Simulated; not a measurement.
# TiRb2Cl6Br, a composed functional: a self-consistent calculation at fixed positions

Program: an electronic-structure code (development build), plane waves with its own PAW datasets. The cell is a crystal's, with a point defect. It was generated, and needn't be a real material.

## Input

Lengths are in Å, energies in eV and positions fractional. Keys for the starting density, mixing and convergence are left out.

```yaml
crystal:
  lattice:
    - [0.001919, 4.982134, 5.176878]
    - [5.144706, -0.069132, 5.247928]
    - [5.132773, 5.041252, -0.057199]
  atoms:
    - { symbol: Ti, position: [0.009283, 0.997786, 0.99952] }
    - { symbol: Rb, position: [0.246039, 0.245346, 0.25437] }
    - { symbol: Rb, position: [0.744436, 0.751376, 0.750582] }
    - { symbol: Cl, position: [0.764578, 0.243885, 0.229208] }
    - { symbol: Cl, position: [0.234322, 0.763009, 0.234369] }
    - { symbol: Cl, position: [0.237477, 0.768962, 0.756354] }
    - { symbol: Cl, position: [0.772141, 0.243326, 0.75527] }
    - { symbol: Cl, position: [0.235943, 0.239941, 0.760454] }
    - { symbol: Cl, position: [0.76124, 0.76872, 0.242398] }
    - { symbol: Br, position: [0.552968, 0.542211, 0.57284] }
kpoints:
  mp_grid: { grid: [3, 3, 3], shift: [0.0, 0.5, 0.0] }
magnetization:
  spin_polarized: false
scf:
  occupations: { method: cold, width: 0.2624 }
  lower_state_search: "off"
hamiltonian:
  pseudopotentials: { kind: paw }
  xc: { exchange: pbe, correlation: pbe }
basis:
  ecutwfc: 420
```

## Result

- Free energy: -18305.2921 eV per cell, -1830.5292 eV per atom (its zero depends on the PAW datasets)
- Energy extrapolated to zero smearing: -18305.2795 eV per cell
- Valence electrons: 79
- k-points at the start of the run: 14
- Spin: not polarised

Electrons near each atom are the smooth valence density's integral over a sphere (radii in Å: Ti 1.40, Rb 1.40, Cl 1.28, Br 1.40). The spheres may overlap, only waves up to 11 Å⁻¹ are summed, and the values aren't ionic charges.

| Atom | Electrons |
|---|---|
| Ti 1 | 10.87 |
| Rb 2 | 7.43 |
| Rb 3 | 7.43 |
| Cl 4 | 6.21 |
| Cl 5 | 6.24 |
| Cl 6 | 6.34 |
| Cl 7 | 6.38 |
| Cl 8 | 6.22 |
| Cl 9 | 6.28 |
| Br 10 | 6.40 |

Long-wave Fourier components of the smooth valence density, as its integral over the cell times exp(-iG·r), in electrons:

| h k l | d, Å | Re | Im |
|---|---|---|---|
| 0 1 0 | 5.993 | 7.85 | 1.47 |
| 0 0 1 | 5.975 | 7.53 | 2.44 |
| 1 1 1 | 5.887 | 11.1 | 4.11 |
| 1 0 0 | 5.884 | 8.20 | 1.17 |
| 1 1 0 | 5.240 | 12.1 | -4.59 |
| 0 1 1 | 5.138 | 11.7 | -3.41 |
| 1 0 1 | 5.045 | 11.5 | -3.98 |
| 0 1 -1 | 3.680 | 13.5 | 0.99 |
| 1 2 1 | 3.673 | 10.8 | -2.85 |
| 1 0 -1 | 3.664 | 13.5 | 0.28 |
| 1 -1 0 | 3.603 | 13.6 | -0.64 |
| 1 1 2 | 3.596 | 9.97 | -4.76 |
| 2 1 1 | 3.590 | 10.5 | -3.49 |
| 1 2 0 | 3.168 | 3.78 | 2.16 |

This state isn't known to be the ground state.
